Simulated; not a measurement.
# Na6O6Tl3, PBE: a self-consistent calculation at fixed positions

Program: an electronic-structure code (development build), plane waves with its own PAW datasets. The cell is a slab in vacuum. It was generated, and needn't be a real material.

## Input

Lengths are in Å, energies in eV and positions fractional. Keys for the starting density, mixing and convergence are left out.

```yaml
crystal:
  lattice:
    - [7.075355, 0.0, 0.0]
    - [0.833526, 3.315912, 0.0]
    - [0.0, 0.0, 21.973562]
  atoms:
    - { symbol: Na, position: [0.467524, 0.218551, 0.129405] }
    - { symbol: Na, position: [0.606124, 0.149898, 0.270431] }
    - { symbol: Na, position: [0.705264, 0.112862, 0.420484] }
    - { symbol: Na, position: [0.693724, 0.630343, 0.031848] }
    - { symbol: Na, position: [0.780983, 0.596978, 0.173899] }
    - { symbol: Na, position: [0.951036, 0.517521, 0.321811] }
    - { symbol: O, position: [0.82906, 0.132828, 0.100828] }
    - { symbol: O, position: [0.918938, 0.045624, 0.243308] }
    - { symbol: O, position: [0.045957, 0.963367, 0.393873] }
    - { symbol: O, position: [0.344452, 0.824358, 0.055661] }
    - { symbol: O, position: [0.471019, 0.744217, 0.205674] }
    - { symbol: O, position: [0.614099, 0.646845, 0.359583] }
    - { symbol: Tl, position: [0.059714, 0.91437, 0.075828] }
    - { symbol: Tl, position: [0.200784, 0.908849, 0.229163] }
    - { symbol: Tl, position: [0.310539, 0.822315, 0.377345] }
kpoints:
  mp_grid: { grid: [3, 5, 1], shift: [0.5, 0.5, 0.0] }
magnetization:
  spin_polarized: false
scf:
  occupations: { method: fermi_dirac }
  lower_state_search: "off"
hamiltonian:
  pseudopotentials: { kind: paw }
  xc: pbe
basis:
  ecutwfc: 420
```

## Result

- Free energy: -46649.3291 eV per cell, -3109.9553 eV per atom (its zero depends on the PAW datasets)
- Energy extrapolated to zero smearing: -46649.2236 eV per cell
- Valence electrons: 129
- k-points at the start of the run: 8
- Spin: not polarised

Electrons near each atom are the smooth valence density's integral over a sphere (radii in Å: Na 1.40, O 0.95, Tl 1.40). The spheres may overlap, only waves up to 11 Å⁻¹ are summed, and the values aren't ionic charges.

| Atom | Electrons |
|---|---|
| Na 1 | 8.40 |
| Na 2 | 8.42 |
| Na 3 | 8.39 |
| Na 4 | 8.30 |
| Na 5 | 8.49 |
| Na 6 | 8.42 |
| O 7 | 5.86 |
| O 8 | 5.65 |
| O 9 | 5.66 |
| O 10 | 5.54 |
| O 11 | 5.69 |
| O 12 | 5.56 |
| Tl 13 | 12.11 |
| Tl 14 | 11.71 |
| Tl 15 | 11.67 |

Long-wave Fourier components of the smooth valence density, as its integral over the cell times exp(-iG·r), in electrons:

| h k l | d, Å | Re | Im |
|---|---|---|---|
| 0 0 1 | 21.974 | 13.8 | -90.5 |
| 0 0 2 | 10.987 | -15.4 | -5.16 |
| 0 0 3 | 7.324 | 11.5 | -25.9 |
| 1 0 0 | 6.862 | -0.49 | 8.50 |
| 1 0 1 | 6.550 | 4.62 | 2.12 |
| 1 0 -1 | 6.550 | -3.72 | 1.89 |
| 1 0 2 | 5.820 | 1.42 | 2.77 |
| 1 0 -2 | 5.820 | -1.48 | 1.60 |
| 0 0 4 | 5.493 | -14.0 | -8.11 |
| 1 0 3 | 5.008 | 6.17 | -1.24 |
| 1 0 -3 | 5.008 | 2.52 | -0.48 |
| 0 0 5 | 4.395 | 13.4 | -13.5 |
| 1 0 4 | 4.288 | -0.26 | -6.95 |
| 1 0 -4 | 4.288 | 2.40 | 10.7 |

This state isn't known to be the ground state.
